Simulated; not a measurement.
# Ir4Y2Si4, PBE: a self-consistent calculation at fixed positions

Program: an electronic-structure code (development build), plane waves with its own PAW datasets. The cell is strained, with displaced atoms. It was generated, and needn't be a real material.

## Input

Lengths are in Å, energies in eV and positions fractional. Keys for the starting density, mixing and convergence are left out.

```yaml
crystal:
  lattice:
    - [4.195442, -0.081902, 0.106085]
    - [-0.081902, 4.037819, -0.0276]
    - [0.25323, -0.065882, 10.426334]
  atoms:
    - { symbol: Ir, position: [0.73928, 0.246031, 0.995983] }
    - { symbol: Ir, position: [0.228646, 0.797707, 0.008555] }
    - { symbol: Ir, position: [0.188453, 0.214785, 0.62764] }
    - { symbol: Ir, position: [0.755186, 0.747895, 0.366775] }
    - { symbol: "Y", position: [0.249373, 0.255017, 0.233257] }
    - { symbol: "Y", position: [0.74272, 0.765442, 0.74903] }
    - { symbol: Si, position: [0.761042, 0.254528, 0.498453] }
    - { symbol: Si, position: [0.248705, 0.738115, 0.504295] }
    - { symbol: Si, position: [0.231573, 0.243282, 0.84969] }
    - { symbol: Si, position: [0.776808, 0.766473, 0.127081] }
kpoints:
  mp_grid: { grid: [4, 5, 2], shift: [0.5, 0.0, 0.5] }
magnetization:
  spin_polarized: false
scf:
  occupations: { method: fermi_dirac }
  lower_state_search: "off"
hamiltonian:
  pseudopotentials: { kind: paw }
  xc: pbe
basis:
  ecutwfc: 420
```

## Result

- Free energy: -57990.7270 eV per cell, -5799.0727 eV per atom (its zero depends on the PAW datasets)
- Energy extrapolated to zero smearing: -57990.6440 eV per cell
- Valence electrons: 106
- k-points at the start of the run: 20
- Spin: not polarised

Electrons near each atom are the smooth valence density's integral over a sphere (radii in Å: Ir 1.40, Y 1.40, Si 1.40). The spheres may overlap, only waves up to 11 Å⁻¹ are summed, and the values aren't ionic charges.

| Atom | Electrons |
|---|---|
| Ir 1 | 16.08 |
| Ir 2 | 16.17 |
| Ir 3 | 16.42 |
| Ir 4 | 16.18 |
| Y 5 | 8.83 |
| Y 6 | 8.86 |
| Si 7 | 3.74 |
| Si 8 | 3.70 |
| Si 9 | 3.74 |
| Si 10 | 4.08 |

Long-wave Fourier components of the smooth valence density, as its integral over the cell times exp(-iG·r), in electrons:

| h k l | d, Å | Re | Im |
|---|---|---|---|
| 0 0 1 | 10.416 | 8.71 | -0.39 |
| 0 0 2 | 5.208 | 14.2 | -2.96 |
| 1 0 0 | 4.189 | 6.65 | 1.01 |
| 0 1 0 | 4.035 | 7.21 | -0.28 |
| 1 0 1 | 3.954 | 3.35 | 1.81 |
| 1 0 -1 | 3.822 | -8.16 | -3.30 |
| 0 1 -1 | 3.778 | -5.49 | -3.60 |
| 0 1 1 | 3.748 | 10.3 | 1.64 |
| 0 0 3 | 3.472 | 32.6 | -0.94 |
| 1 0 2 | 3.345 | -20.6 | -4.54 |
| 0 1 -2 | 3.208 | 20.7 | 1.90 |
| 1 0 -2 | 3.189 | 21.6 | 3.57 |
| 0 1 2 | 3.172 | -15.0 | -3.87 |
| 1 -1 0 | 2.965 | 11.0 | -2.39 |

This state isn't known to be the ground state.
